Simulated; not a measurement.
# Fe2Rb2S4, r2SCAN +U: a self-consistent calculation at fixed positions

Program: an electronic-structure code (development build), plane waves with its own PAW datasets. The cell matches entry 1008341 of the Crystallography Open Database, at 0.981 times its volume per atom.

## Input

Lengths are in Å, energies in eV and positions fractional. Keys for the starting density, mixing and convergence are left out.

```yaml
crystal:
  lattice:
    - [3.59891801, 5.84271548, 0.0]
    - [3.59891801, -5.84271548, 0.0]
    - [2.03017722, 0.0, -5.02486446]
  atoms:
    - { symbol: Fe, position: [0.0, 0.0, 0.75], spin: 4.0 }
    - { symbol: Fe, position: [0.0, 0.0, 0.25], spin: 4.0 }
    - { symbol: Rb, position: [0.355, 0.645, 0.75], spin: 0.0 }
    - { symbol: Rb, position: [0.645, 0.355, 0.25], spin: 0.0 }
    - { symbol: S, position: [0.312, 0.106, 0.9], spin: 0.0 }
    - { symbol: S, position: [0.894, 0.688, 0.6], spin: 0.0 }
    - { symbol: S, position: [0.688, 0.894, 0.1], spin: 0.0 }
    - { symbol: S, position: [0.106, 0.312, 0.4], spin: 0.0 }
kpoints:
  mp_grid: { grid: [3, 3, 4], shift: [0.0, 0.0, 0.5] }
magnetization:
  spin_polarized: true
scf:
  occupations: { method: fermi_dirac, width: 0.0854 }
hamiltonian:
  pseudopotentials: { kind: paw }
  xc: r2scan
  hubbard:
    projectors: all-electron-ortho-atomic
    sites: [{ species: Fe, l: d, u: 4.45, j: 0.92 }]
basis:
  ecutwfc: 500
```

## Result

- Free energy: -19155.7705 eV per cell, -2394.4713 eV per atom (its zero depends on the PAW datasets)
- Energy extrapolated to zero smearing: -19155.7705 eV per cell
- Valence electrons: 74
- k-points at the start of the run: 18 (the crystal's symmetry wasn't imposed)
- Spin: collinear
- Total spin moment of the cell: about 0.0 μB

Electrons near each atom are the smooth valence density's integral over a sphere (radii in Å: Fe 1.40, Rb 1.40, S 1.32). The spheres may overlap, only waves up to 11 Å⁻¹ are summed, and the values aren't ionic charges. The spin moments are the program's own, from other spheres that don't overlap.

| Atom | Electrons | Spin moment, μB |
|---|---|---|
| Fe 1 | 15.58 | -3.64 |
| Fe 2 | 15.58 | 3.64 |
| Rb 3 | 7.46 | 0.00 |
| Rb 4 | 7.46 | 0.00 |
| S 5 | 5.40 | 0.00 |
| S 6 | 5.40 | 0.00 |
| S 7 | 5.40 | 0.00 |
| S 8 | 5.40 | 0.00 |

Long-wave Fourier components of the smooth valence density, as its integral over the cell times exp(-iG·r), in electrons:

| h k l | d, Å | Re | Im |
|---|---|---|---|
| 1 -1 0 | 5.843 | 30.5 | 0.00 |
| 0 1 0 | 5.795 | 23.9 | 0.00 |
| 1 0 0 | 5.795 | 23.9 | 0.00 |
| 0 1 1 | 4.611 | -3.07 | 0.00 |
| 1 0 1 | 4.611 | 3.07 | 0.00 |
| 1 -1 1 | 3.810 | -2.04 | 0.00 |
| 1 -1 -1 | 3.810 | 2.04 | 0.00 |
| 1 -2 0 | 3.364 | 31.3 | 0.00 |
| 2 -1 0 | 3.364 | 31.3 | 0.00 |
| 1 1 0 | 3.337 | 22.4 | 0.00 |
| 0 1 -1 | 3.302 | 14.4 | 0.00 |
| 1 0 -1 | 3.302 | -14.4 | 0.00 |
| 1 -2 -1 | 3.077 | 3.09 | 0.00 |
| 2 -1 1 | 3.077 | -3.09 | 0.00 |

This state isn't known to be the ground state.
